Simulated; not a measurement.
# Si6K2H6, PBE: a self-consistent calculation at fixed positions

Program: an electronic-structure code (development build), plane waves with its own PAW datasets. The cell is a known structure type with other elements put in, then strained and with its atoms displaced. It was generated, and needn't be a real material.

## Input

Lengths are in Å, energies in eV and positions fractional. Keys for the starting density, mixing and convergence are left out.

```yaml
crystal:
  lattice:
    - [-0.217977, 5.119273, 5.147374]
    - [4.867584, 0.010075, 4.919322]
    - [4.80371, 4.827346, 0.07395]
  atoms:
    - { symbol: Si, position: [0.869057, 0.137535, 0.145527] }
    - { symbol: Si, position: [0.1495, 0.859824, 0.137249] }
    - { symbol: Si, position: [0.136368, 0.852369, 0.861496] }
    - { symbol: Si, position: [0.856612, 0.12673, 0.869447] }
    - { symbol: Si, position: [0.124853, 0.135056, 0.864817] }
    - { symbol: Si, position: [0.857741, 0.851345, 0.128328] }
    - { symbol: K, position: [0.261048, 0.252048, 0.238268] }
    - { symbol: K, position: [0.753179, 0.752992, 0.764196] }
    - { symbol: H, position: [0.729907, 0.275706, 0.262694] }
    - { symbol: H, position: [0.257369, 0.73907, 0.266504] }
    - { symbol: H, position: [0.262453, 0.743031, 0.741721] }
    - { symbol: H, position: [0.754448, 0.244741, 0.744074] }
    - { symbol: H, position: [0.262716, 0.255051, 0.733] }
    - { symbol: H, position: [0.740201, 0.756118, 0.276204] }
kpoints:
  mp_grid: { grid: [3, 3, 3], shift: [0.0, 0.5, 0.5] }
magnetization:
  spin_polarized: false
scf:
  occupations: { method: fermi_dirac }
  lower_state_search: "off"
hamiltonian:
  pseudopotentials: { kind: paw }
  xc: pbe
basis:
  ecutwfc: 420
```

## Result

- Free energy: -6953.9128 eV per cell, -496.7081 eV per atom (its zero depends on the PAW datasets)
- Energy extrapolated to zero smearing: -6953.8054 eV per cell
- Valence electrons: 48
- k-points at the start of the run: 14
- Spin: not polarised

Electrons near each atom are the smooth valence density's integral over a sphere (radii in Å: Si 1.40, K 1.40, H 0.66). The spheres may overlap, only waves up to 11 Å⁻¹ are summed, and the values aren't ionic charges.

| Atom | Electrons |
|---|---|
| Si 1 | 5.34 |
| Si 2 | 5.43 |
| Si 3 | 5.64 |
| Si 4 | 5.77 |
| Si 5 | 5.69 |
| Si 6 | 5.50 |
| K 7 | 7.82 |
| K 8 | 7.83 |
| H 9 | 0.85 |
| H 10 | 0.93 |
| H 11 | 0.96 |
| H 12 | 0.97 |
| H 13 | 0.84 |
| H 14 | 0.99 |

Long-wave Fourier components of the smooth valence density, as its integral over the cell times exp(-iG·r), in electrons:

| h k l | d, Å | Re | Im |
|---|---|---|---|
| 1 0 0 | 6.022 | 10.8 | 0.10 |
| 1 1 1 | 5.680 | 9.22 | 0.49 |
| 0 1 0 | 5.668 | 10.9 | 0.45 |
| 0 0 1 | 5.569 | 12.1 | -0.05 |
| 1 1 0 | 4.988 | -2.35 | 1.00 |
| 1 0 1 | 4.956 | -2.57 | 1.06 |
| 0 1 1 | 4.937 | -2.67 | 0.84 |
| 2 1 1 | 3.625 | 12.0 | -1.31 |
| 1 -1 0 | 3.599 | 12.4 | -0.15 |
| 1 0 -1 | 3.560 | 12.6 | -0.54 |
| 1 2 1 | 3.460 | 11.5 | -0.55 |
| 0 1 -1 | 3.416 | 12.2 | -0.15 |
| 1 1 2 | 3.405 | 11.4 | -0.30 |
| 2 0 1 | 3.096 | 0.99 | 0.26 |

This state isn't known to be the ground state.
